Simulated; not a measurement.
# La2Tl2, r2SCAN: a self-consistent calculation at fixed positions

Program: an electronic-structure code (development build), plane waves with its own PAW datasets. The cell is a known structure type with other elements put in, then strained and with its atoms displaced. It was generated, and needn't be a real material.

## Input

Lengths are in Å, energies in eV and positions fractional. Keys for the starting density, mixing and convergence are left out.

```yaml
crystal:
  lattice:
    - [-0.054657, 3.960846, 3.985564]
    - [3.95692, -0.085307, 4.016214]
    - [3.960498, 3.995074, -0.088885]
  atoms:
    - { symbol: La, position: [0.073219, 0.149916, 0.113187] }
    - { symbol: La, position: [0.978631, 0.843891, 0.835653] }
    - { symbol: Tl, position: [0.389317, 0.364271, 0.404462] }
    - { symbol: Tl, position: [0.720323, 0.595166, 0.594964] }
kpoints:
  mp_grid: { grid: [4, 4, 4], shift: [0.0, 0.0, 0.0] }
magnetization:
  spin_polarized: false
scf:
  occupations: { method: cold, width: 0.2487 }
  lower_state_search: "off"
hamiltonian:
  pseudopotentials: { kind: paw }
  xc: r2scan
basis:
  ecutwfc: 500
```

## Result

- Free energy: -35446.7649 eV per cell, -8861.6912 eV per atom (its zero depends on the PAW datasets)
- Energy extrapolated to zero smearing: -35446.7596 eV per cell
- Valence electrons: 48
- k-points at the start of the run: 36
- Spin: not polarised

Electrons near each atom are the smooth valence density's integral over a sphere (radii in Å: La 1.40, Tl 1.40). The spheres may overlap, only waves up to 11 Å⁻¹ are summed, and the values aren't ionic charges.

| Atom | Electrons |
|---|---|
| La 1 | 8.30 |
| La 2 | 8.28 |
| Tl 3 | 11.35 |
| Tl 4 | 11.34 |

Long-wave Fourier components of the smooth valence density, as its integral over the cell times exp(-iG·r), in electrons:

| h k l | d, Å | Re | Im |
|---|---|---|---|
| 0 0 1 | 4.686 | -7.57 | 1.38 |
| 0 1 0 | 4.681 | -6.83 | -1.74 |
| 1 0 0 | 4.635 | 3.62 | 1.27 |
| 1 1 1 | 4.551 | 6.52 | -3.11 |
| 1 1 0 | 4.044 | 0.29 | 0.21 |
| 1 0 1 | 4.019 | 3.61 | 0.41 |
| 0 1 1 | 3.986 | 1.30 | -0.01 |
| 0 1 -1 | 2.894 | 20.2 | 0.62 |
| 1 0 -1 | 2.860 | 17.0 | -6.01 |
| 1 -1 0 | 2.849 | 16.7 | -6.69 |
| 1 2 1 | 2.818 | -19.6 | 0.87 |
| 1 1 2 | 2.812 | -19.0 | 1.45 |
| 2 1 1 | 2.809 | -15.8 | 7.36 |
| 1 1 -1 | 2.461 | 0.57 | -0.54 |

This state isn't known to be the ground state.
